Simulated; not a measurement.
# CaOsO2, r2SCAN with spin-orbit coupling: a self-consistent calculation at fixed positions

Program: an electronic-structure code (development build), plane waves with its own PAW datasets. The cell is a known structure type with other elements put in, at an estimated volume. It was generated, and needn't be a real material.

## Input

Lengths are in Å, energies in eV and positions fractional. Keys for the starting density, mixing and convergence are left out.

```yaml
crystal:
  lattice:
    - [3.931096, 0.0, 0.0]
    - [0.0, 3.931096, 0.0]
    - [0.0, 0.0, 3.389079]
  atoms:
    - { symbol: Ca, position: [0.5, 0.5, 0.5] }
    - { symbol: Os, position: [0.0, 0.0, 0.0], spin: 2, spin_axis: [0.0, 0.0, 1.0] }
    - { symbol: O, position: [0.5, 0.0, 0.0] }
    - { symbol: O, position: [0.0, 0.5, 0.0] }
kpoints:
  mp_grid: { grid: [5, 5, 5], shift: [0.0, 0.0, 0.5] }
magnetization:
  noncollinear: true
  spin_orbit: true
scf:
  occupations: { method: fermi_dirac, width: 0.1043 }
hamiltonian:
  pseudopotentials: { kind: paw_fr }
  xc: r2scan
basis:
  ecutwfc: 500
```

## Result

- Free energy: -14332.4326 eV per cell, -3583.1082 eV per atom (its zero depends on the PAW datasets)
- Energy extrapolated to zero smearing: -14332.4013 eV per cell
- Valence electrons: 38
- k-points at the start of the run: 18
- Spin: spinor wavefunctions
- Total spin moment of the cell: about (0.0, 0.0, 0.9) μB

Electrons near each atom are the smooth valence density's integral over a sphere (radii in Å: Ca 1.40, Os 1.40, O 0.95). The spheres may overlap, only waves up to 11 Å⁻¹ are summed, and the values aren't ionic charges. The spin moments are the program's own, under a smooth weight round each atom that overlaps its neighbours', so an atom can show some of a neighbour's spin and they needn't add up to the total.

| Atom | Electrons | Spin moment (x, y, z), μB |
|---|---|---|
| Ca 1 | 8.45 | 0.00, 0.00, 0.00 |
| Os 2 | 15.30 | 0.00, 0.00, 0.58 |
| O 3 | 5.81 | 0.00, 0.00, 0.20 |
| O 4 | 5.81 | 0.00, 0.00, 0.20 |

Long-wave Fourier components of the smooth valence density, as its integral over the cell times exp(-iG·r), in electrons:

| h k l | d, Å | Re | Im |
|---|---|---|---|
| 0 1 0 | 3.931 | 4.56 | 0.00 |
| 1 0 0 | 3.931 | 4.56 | 0.00 |
| 0 0 1 | 3.389 | 13.3 | 0.00 |
| 1 1 0 | 2.780 | 5.18 | 0.00 |
| 1 -1 0 | 2.780 | 5.18 | 0.00 |
| 0 1 1 | 2.567 | 12.3 | 0.00 |
| 0 1 -1 | 2.567 | 12.3 | 0.00 |
| 1 0 1 | 2.567 | 12.3 | 0.00 |
| 1 0 -1 | 2.567 | 12.3 | 0.00 |
| 1 1 1 | 2.149 | -4.80 | 0.00 |
| 1 1 -1 | 2.149 | -4.80 | 0.00 |
| 1 -1 1 | 2.149 | -4.80 | 0.00 |
| 1 -1 -1 | 2.149 | -4.80 | 0.00 |
| 0 2 0 | 1.966 | 14.4 | 0.00 |

This state isn't known to be the ground state.
